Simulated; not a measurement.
# Ru2Y2Se2, HSE06: a self-consistent calculation at fixed positions

Program: an electronic-structure code (development build), plane waves with its own PAW datasets. The cell is a known structure type with other elements put in, at an estimated volume. It was generated, and needn't be a real material.

## Input

Lengths are in Å, energies in eV and positions fractional. Keys for the starting density, mixing and convergence are left out.

```yaml
crystal:
  lattice:
    - [4.31847, 0.0, 0.0]
    - [0.0, 4.28165, 0.0]
    - [0.0, 0.0, 6.638136]
  atoms:
    - { symbol: Ru, position: [0.25, 0.75, 0.105], spin: 2.0 }
    - { symbol: Ru, position: [0.75, 0.25, 0.895], spin: -2.0 }
    - { symbol: "Y", position: [0.25, 0.25, 0.449] }
    - { symbol: "Y", position: [0.75, 0.75, 0.551] }
    - { symbol: Se, position: [0.25, 0.25, 0.873] }
    - { symbol: Se, position: [0.75, 0.75, 0.127] }
kpoints:
  mp_grid: { grid: [4, 4, 3], shift: [0, 0, 0] }
magnetization:
  spin_polarized: true
scf:
  occupations: { method: fermi_dirac }
hamiltonian:
  pseudopotentials: { kind: paw }
  xc: hse06
basis:
  ecutwfc: 420
```

## Result

- Free energy: -30401.5704 eV per cell, -5066.9284 eV per atom (its zero depends on the PAW datasets)
- Energy extrapolated to zero smearing: -30401.5167 eV per cell
- Valence electrons: 86
- k-points at the start of the run: 18
- Spin: collinear
- Total spin moment of the cell: about 0.0 μB

Electrons near each atom are the smooth valence density's integral over a sphere (radii in Å: Ru 1.40, Y 1.40, Se 1.40). The spheres may overlap, only waves up to 11 Å⁻¹ are summed, and the values aren't ionic charges. The spin moments are the program's own, from other spheres that don't overlap.

| Atom | Electrons | Spin moment, μB |
|---|---|---|
| Ru 1 | 15.72 | 0.06 |
| Ru 2 | 15.72 | -0.06 |
| Y 3 | 8.94 | -0.01 |
| Y 4 | 8.94 | 0.01 |
| Se 5 | 15.79 | 0.00 |
| Se 6 | 15.79 | 0.00 |

Long-wave Fourier components of the smooth valence density, as its integral over the cell times exp(-iG·r), in electrons:

| h k l | d, Å | Re | Im |
|---|---|---|---|
| 0 0 1 | 6.638 | 25.7 | 0.00 |
| 1 0 1 | 3.620 | -0.61 | 0.00 |
| 1 0 -1 | 3.620 | 0.61 | 0.00 |
| 0 1 1 | 3.598 | 27.1 | 0.00 |
| 0 1 -1 | 3.598 | -27.1 | 0.00 |
| 0 0 2 | 3.319 | 13.9 | 0.00 |
| 1 1 0 | 3.041 | -12.5 | 0.00 |
| 1 -1 0 | 3.041 | 12.5 | 0.00 |
| 1 1 1 | 2.764 | 8.69 | 0.00 |
| 1 1 -1 | 2.764 | 8.69 | 0.00 |
| 1 -1 1 | 2.764 | -8.69 | 0.00 |
| 1 -1 -1 | 2.764 | -8.69 | 0.00 |
| 1 0 2 | 2.632 | 8.53 | 0.00 |
| 1 0 -2 | 2.632 | -8.53 | 0.00 |

This state isn't known to be the ground state.
